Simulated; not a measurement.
# Mo, LDA with spin-orbit coupling: a self-consistent calculation at fixed positions

Program: an electronic-structure code (development build), plane waves with its own PAW datasets. The cell matches entry 9011605 of the Crystallography Open Database, at 0.972 times its volume per atom.

## Input

Lengths are in Å, energies in eV and positions fractional. Keys for the starting density, mixing and convergence are left out.

```yaml
crystal:
  lattice:
    - [-1.55605119, 1.55605119, 1.55605119]
    - [1.55605119, -1.55605119, 1.55605119]
    - [1.55605119, 1.55605119, -1.55605119]
  atoms:
    - { symbol: Mo, position: [0.0, 0.0, 0.0], spin: 2, spin_axis: [0.57735, 0.57735, -0.57735] }
kpoints:
  mp_grid: { grid: [8, 8, 8], shift: [0.5, 0.5, 0.5] }
magnetization:
  noncollinear: true
  spin_orbit: true
scf:
  occupations: { method: fermi_dirac }
hamiltonian:
  pseudopotentials: { kind: paw_fr }
  xc: lda
basis:
  ecutwfc: 420
```

## Result

- Free energy: -4843.9930 eV per cell, -4843.9930 eV per atom (its zero depends on the PAW datasets)
- Energy extrapolated to zero smearing: -4843.9784 eV per cell
- Valence electrons: 14
- k-points at the start of the run: 60
- Spin: spinor wavefunctions, with every site's spin moment under 0.01 μB

Electrons near each atom are the smooth valence density's integral over a sphere (radii in Å: Mo 1.40). The spheres may overlap, only waves up to 11 Å⁻¹ are summed, and the values aren't ionic charges.

| Atom | Electrons |
|---|---|
| Mo 1 | 12.99 |

Long-wave Fourier components of the smooth valence density, as its integral over the cell times exp(-iG·r), in electrons:

| h k l | d, Å | Re | Im |
|---|---|---|---|
| 0 0 1 | 2.201 | 5.09 | 0.00 |
| 0 1 0 | 2.201 | 5.09 | 0.00 |
| 0 1 -1 | 2.201 | 5.09 | 0.00 |
| 1 0 0 | 2.201 | 5.09 | 0.00 |
| 1 0 -1 | 2.201 | 5.09 | 0.00 |
| 1 -1 0 | 2.201 | 5.09 | 0.00 |
| 1 1 -1 | 1.556 | 2.41 | 0.00 |
| 1 -1 1 | 1.556 | 2.41 | 0.00 |
| 1 -1 -1 | 1.556 | 2.41 | 0.00 |
| 0 2 -1 | 1.270 | 1.22 | 0.00 |
| 1 1 -2 | 1.270 | 1.22 | 0.00 |
| 2 0 -1 | 1.270 | 1.22 | 0.00 |
| 2 -1 0 | 1.270 | 1.22 | 0.00 |
| 2 -1 -1 | 1.270 | 1.22 | 0.00 |

This state isn't known to be the ground state.
